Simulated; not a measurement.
# ReS4, PBE: a self-consistent calculation at fixed positions

Program: an electronic-structure code (development build), plane waves with its own PAW datasets. The system is an isolated atom, molecule or cluster in a periodic box.

## Input

Lengths are in Å, energies in eV and positions fractional. Keys for the starting density, mixing and convergence are left out.

```yaml
crystal:
  lattice:
    - [12.14898, 0.0, 0.0]
    - [0.0, 12.477412, 0.0]
    - [0.0, 0.0, 9.545943]
  atoms:
    - { symbol: Re, position: [0.502291309, 0.504037304, 0.501625163] }
    - { symbol: S, position: [0.513525679, 0.316974284, 0.490329338] }
    - { symbol: S, position: [0.325543268, 0.499120604, 0.414314116] }
    - { symbol: S, position: [0.491780122, 0.683025716, 0.509720977] }
    - { symbol: S, position: [0.674456732, 0.502214659, 0.585685884] }
kpoints:
  mp_grid: { grid: [1, 1, 1], shift: [0.0, 0.0, 0.0] }
magnetization:
  spin_polarized: false
scf:
  occupations: { method: gaussian, width: 0.0238 }
  lower_state_search: "off"
hamiltonian:
  pseudopotentials: { kind: paw }
  xc: pbe
basis:
  ecutwfc: 420
```

## Result

- Free energy: -14471.3549 eV per cell, -2894.2710 eV per atom (its zero depends on the PAW datasets)
- Energy extrapolated to zero smearing: -14471.3481 eV per cell
- Valence electrons: 39
- k-points at the start of the run: 1
- Spin: not polarised

Electrons near each atom are the smooth valence density's integral over a sphere (radii in Å: Re 1.40, S 1.32). The spheres may overlap, only waves up to 11 Å⁻¹ are summed, and the values aren't ionic charges.

| Atom | Electrons |
|---|---|
| Re 1 | 13.61 |
| S 2 | 5.05 |
| S 3 | 5.09 |
| S 4 | 5.15 |
| S 5 | 5.15 |

Long-wave Fourier components of the smooth valence density, as its integral over the cell times exp(-iG·r), in electrons:

| h k l | d, Å | Re | Im |
|---|---|---|---|
| 0 1 0 | 12.477 | -30.4 | 0.37 |
| 1 0 0 | 12.149 | -30.9 | 0.38 |
| 0 0 1 | 9.546 | -34.3 | 0.13 |
| 1 1 0 | 8.704 | 23.7 | -0.61 |
| 1 -1 0 | 8.704 | 22.5 | 0.10 |
| 0 1 1 | 7.582 | 26.0 | -0.48 |
| 0 1 -1 | 7.582 | 27.2 | -0.23 |
| 1 0 1 | 7.506 | 23.1 | -0.49 |
| 1 0 -1 | 7.506 | 32.5 | -0.22 |
| 1 1 1 | 6.432 | -16.2 | 0.68 |
| 1 1 -1 | 6.432 | -26.4 | 0.48 |
| 1 -1 1 | 6.432 | -16.3 | 0.06 |
| 1 -1 -1 | 6.432 | -24.1 | -0.25 |
| 0 2 0 | 6.239 | 16.0 | -0.71 |

This state isn't known to be the ground state.
